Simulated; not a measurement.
# Y4Te4, a composed functional: a self-consistent calculation at fixed positions

Program: an electronic-structure code (development build), plane waves with its own PAW datasets. The cell is strained, with displaced atoms. It was generated, and needn't be a real material.

## Input

Lengths are in Å, energies in eV and positions fractional. Keys for the starting density, mixing and convergence are left out.

```yaml
crystal:
  lattice:
    - [-6.192838, -0.014353, -0.016291]
    - [0.016291, -0.022831, 6.186376]
    - [3.118917, 6.150718, 3.078502]
  atoms:
    - { symbol: "Y", position: [0.777008, 0.241506, 0.509548] }
    - { symbol: "Y", position: [0.236976, 0.741051, 0.486559] }
    - { symbol: "Y", position: [0.985799, 0.506466, 0.011407] }
    - { symbol: "Y", position: [0.503612, 0.011676, 0.989548] }
    - { symbol: Te, position: [0.995803, 0.0133, 0.998701] }
    - { symbol: Te, position: [0.50956, 0.499355, 0.010899] }
    - { symbol: Te, position: [0.749512, 0.745996, 0.512301] }
    - { symbol: Te, position: [0.247419, 0.24749, 0.483216] }
kpoints:
  mp_grid: { grid: [3, 3, 3], shift: [0.0, 0.5, 0.5] }
magnetization:
  spin_polarized: false
scf:
  occupations: { method: fermi_dirac }
  lower_state_search: "off"
hamiltonian:
  pseudopotentials: { kind: paw }
  xc: { exchange: rpbe, correlation: lyp }
basis:
  ecutwfc: 420
```

## Result

- Free energy: -43365.7924 eV per cell, -5420.7241 eV per atom (its zero depends on the PAW datasets)
- Energy extrapolated to zero smearing: -43365.7056 eV per cell
- Valence electrons: 108
- k-points at the start of the run: 14
- Spin: not polarised

Electrons near each atom are the smooth valence density's integral over a sphere (radii in Å: Y 1.40, Te 1.40). The spheres may overlap, only waves up to 11 Å⁻¹ are summed, and the values aren't ionic charges.

| Atom | Electrons |
|---|---|
| Y 1 | 8.90 |
| Y 2 | 8.88 |
| Y 3 | 8.93 |
| Y 4 | 8.87 |
| Te 5 | 14.35 |
| Te 6 | 14.33 |
| Te 7 | 14.32 |
| Te 8 | 14.35 |

Long-wave Fourier components of the smooth valence density, as its integral over the cell times exp(-iG·r), in electrons:

| h k l | d, Å | Re | Im |
|---|---|---|---|
| 0 0 1 | 6.155 | 0.09 | -1.50 |
| 0 1 0 | 5.544 | -0.22 | -1.46 |
| 1 0 -1 | 5.543 | 1.29 | 2.30 |
| 1 0 0 | 5.522 | 2.31 | 2.03 |
| 0 1 1 | 5.511 | -1.04 | 0.75 |
| 1 -1 -1 | 4.388 | 0.07 | -1.14 |
| 1 1 0 | 4.365 | -0.11 | -1.62 |
| 1 -1 0 | 3.576 | 18.5 | 0.36 |
| 1 1 -1 | 3.575 | 18.4 | 0.05 |
| 1 -1 -2 | 3.570 | 18.2 | 1.34 |
| 1 1 1 | 3.546 | 18.3 | -0.88 |
| 0 1 -1 | 3.431 | 1.06 | -2.81 |
| 1 0 -2 | 3.428 | -3.99 | 1.77 |
| 1 0 1 | 3.413 | -4.38 | 1.59 |

This state isn't known to be the ground state.
